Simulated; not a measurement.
# I2Sr4N2, PBE: a self-consistent calculation at fixed positions

Program: an electronic-structure code (development build), plane waves with its own PAW datasets. The cell is strained, with displaced atoms. It was generated, and needn't be a real material.

## Input

Lengths are in Å, energies in eV and positions fractional. Keys for the starting density, mixing and convergence are left out.

```yaml
crystal:
  lattice:
    - [5.821694, 3.346335, -0.015269]
    - [-1.98365, 3.420961, 0.079342]
    - [-0.069232, -2.144806, 7.449624]
  atoms:
    - { symbol: I, position: [0.008363, 0.992128, 0.007156] }
    - { symbol: I, position: [0.498353, 0.490322, 0.008709] }
    - { symbol: Sr, position: [0.121914, 0.333331, 0.671549] }
    - { symbol: Sr, position: [0.619054, 0.82463, 0.670858] }
    - { symbol: Sr, position: [0.385783, 0.165733, 0.3205] }
    - { symbol: Sr, position: [0.900157, 0.648476, 0.335201] }
    - { symbol: "N", position: [0.249442, 0.73708, 0.497034] }
    - { symbol: "N", position: [0.753397, 0.247578, 0.492534] }
kpoints:
  mp_grid: { grid: [3, 5, 3], shift: [0.5, 0.0, 0.0] }
magnetization:
  spin_polarized: false
scf:
  occupations: { method: fermi_dirac }
  lower_state_search: "off"
hamiltonian:
  pseudopotentials: { kind: paw }
  xc: pbe
basis:
  ecutwfc: 420
```

## Result

- Free energy: -29978.9221 eV per cell, -3747.3653 eV per atom (its zero depends on the PAW datasets)
- Energy extrapolated to zero smearing: -29978.9220 eV per cell
- Valence electrons: 84
- k-points at the start of the run: 23
- Spin: not polarised

Electrons near each atom are the smooth valence density's integral over a sphere (radii in Å: I 1.40, Sr 1.40, N 1.02). The spheres may overlap, only waves up to 11 Å⁻¹ are summed, and the values aren't ionic charges.

| Atom | Electrons |
|---|---|
| I 1 | 15.23 |
| I 2 | 15.23 |
| Sr 3 | 8.17 |
| Sr 4 | 8.14 |
| Sr 5 | 8.17 |
| Sr 6 | 8.21 |
| N 7 | 4.71 |
| N 8 | 4.69 |

Long-wave Fourier components of the smooth valence density, as its integral over the cell times exp(-iG·r), in electrons:

| h k l | d, Å | Re | Im |
|---|---|---|---|
| 0 0 1 | 7.482 | 4.88 | -1.93 |
| 1 0 0 | 6.637 | 0.47 | -1.63 |
| 1 0 -1 | 5.389 | -0.28 | -0.95 |
| 1 0 1 | 4.628 | -1.11 | -0.99 |
| 0 1 0 | 3.860 | -1.11 | -0.35 |
| 0 1 -1 | 3.784 | 1.71 | -0.66 |
| 0 0 2 | 3.741 | 19.4 | -1.95 |
| 1 0 -2 | 3.494 | 0.96 | -0.95 |
| 1 -1 0 | 3.391 | 18.1 | -1.54 |
| 1 1 -1 | 3.346 | 17.8 | 1.79 |
| 2 0 0 | 3.318 | 17.0 | -1.06 |
| 1 1 0 | 3.284 | 9.92 | 1.02 |
| 1 -1 1 | 3.231 | 9.84 | -1.34 |
| 2 0 -1 | 3.220 | 10.1 | 1.45 |

This state isn't known to be the ground state.
